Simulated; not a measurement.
# Ni5Eu, PBE: a self-consistent calculation at fixed positions

Program: an electronic-structure code (development build), plane waves with its own PAW datasets. The cell matches entry 1525029 of the Crystallography Open Database, at 1.002 times its volume per atom.

## Input

Lengths are in Å, energies in eV and positions fractional. Keys for the starting density, mixing and convergence are left out.

```yaml
crystal:
  lattice:
    - [4.90756513, 0.0, 0.0]
    - [-2.45378256, 4.25007147, 0.0]
    - [0.0, 0.0, 3.95006465]
  atoms:
    - { symbol: Ni, position: [0.5, 0.0, 0.5], spin: 2.0 }
    - { symbol: Ni, position: [0.5, 0.5, 0.5], spin: -2.0 }
    - { symbol: Ni, position: [0.0, 0.5, 0.5], spin: 2.0 }
    - { symbol: Eu, position: [0.0, 0.0, 0.0], spin: -7.0 }
    - { symbol: Ni, position: [0.3333, 0.6667, 0.0], spin: 2.0 }
    - { symbol: Ni, position: [0.6666, 0.3333, 0.0], spin: -2.0 }
kpoints:
  mp_grid: { grid: [4, 4, 5], shift: [0.0, 0.0, 0.5] }
magnetization:
  spin_polarized: true
scf:
  occupations: { method: gaussian, width: 0.1374 }
hamiltonian:
  pseudopotentials: { kind: paw }
  xc: pbe
basis:
  ecutwfc: 420
```

## Result

- Free energy: -37966.1290 eV per cell, -6327.6882 eV per atom (its zero depends on the PAW datasets)
- Energy extrapolated to zero smearing: -37966.0752 eV per cell
- Valence electrons: 107
- k-points at the start of the run: 30
- Spin: collinear
- Total spin moment of the cell: about -4.3 μB

Electrons near each atom are the smooth valence density's integral over a sphere (radii in Å: Ni 1.38, Eu 1.40). The spheres may overlap, only waves up to 11 Å⁻¹ are summed, and the values aren't ionic charges. The spin moments are the program's own, from other spheres that don't overlap.

| Atom | Electrons | Spin moment, μB |
|---|---|---|
| Ni 1 | 17.90 | 0.54 |
| Ni 2 | 17.90 | 0.54 |
| Ni 3 | 17.90 | 0.54 |
| Eu 4 | 14.91 | -6.47 |
| Ni 5 | 17.89 | 0.48 |
| Ni 6 | 17.89 | 0.48 |

Long-wave Fourier components of the smooth valence density, as its integral over the cell times exp(-iG·r), in electrons:

| h k l | d, Å | Re | Im |
|---|---|---|---|
| 1 0 0 | 4.250 | -18.6 | 0.00 |
| 1 -1 0 | 4.250 | -18.6 | 0.00 |
| 0 1 0 | 4.250 | -18.6 | 0.00 |
| 0 0 1 | 3.950 | -3.22 | 0.00 |
| 1 0 1 | 2.893 | 9.35 | 0.00 |
| 1 0 -1 | 2.893 | 9.35 | 0.00 |
| 1 -1 1 | 2.893 | 9.35 | 0.00 |
| 1 -1 -1 | 2.893 | 9.35 | 0.00 |
| 0 1 1 | 2.893 | 9.35 | 0.00 |
| 0 1 -1 | 2.893 | 9.35 | 0.00 |
| 2 -1 0 | 2.454 | 19.9 | 0.02 |
| 1 1 0 | 2.454 | 19.9 | 0.01 |
| 1 -2 0 | 2.454 | 19.9 | 0.01 |
| 2 0 0 | 2.125 | 28.4 | -0.01 |

This state isn't known to be the ground state.
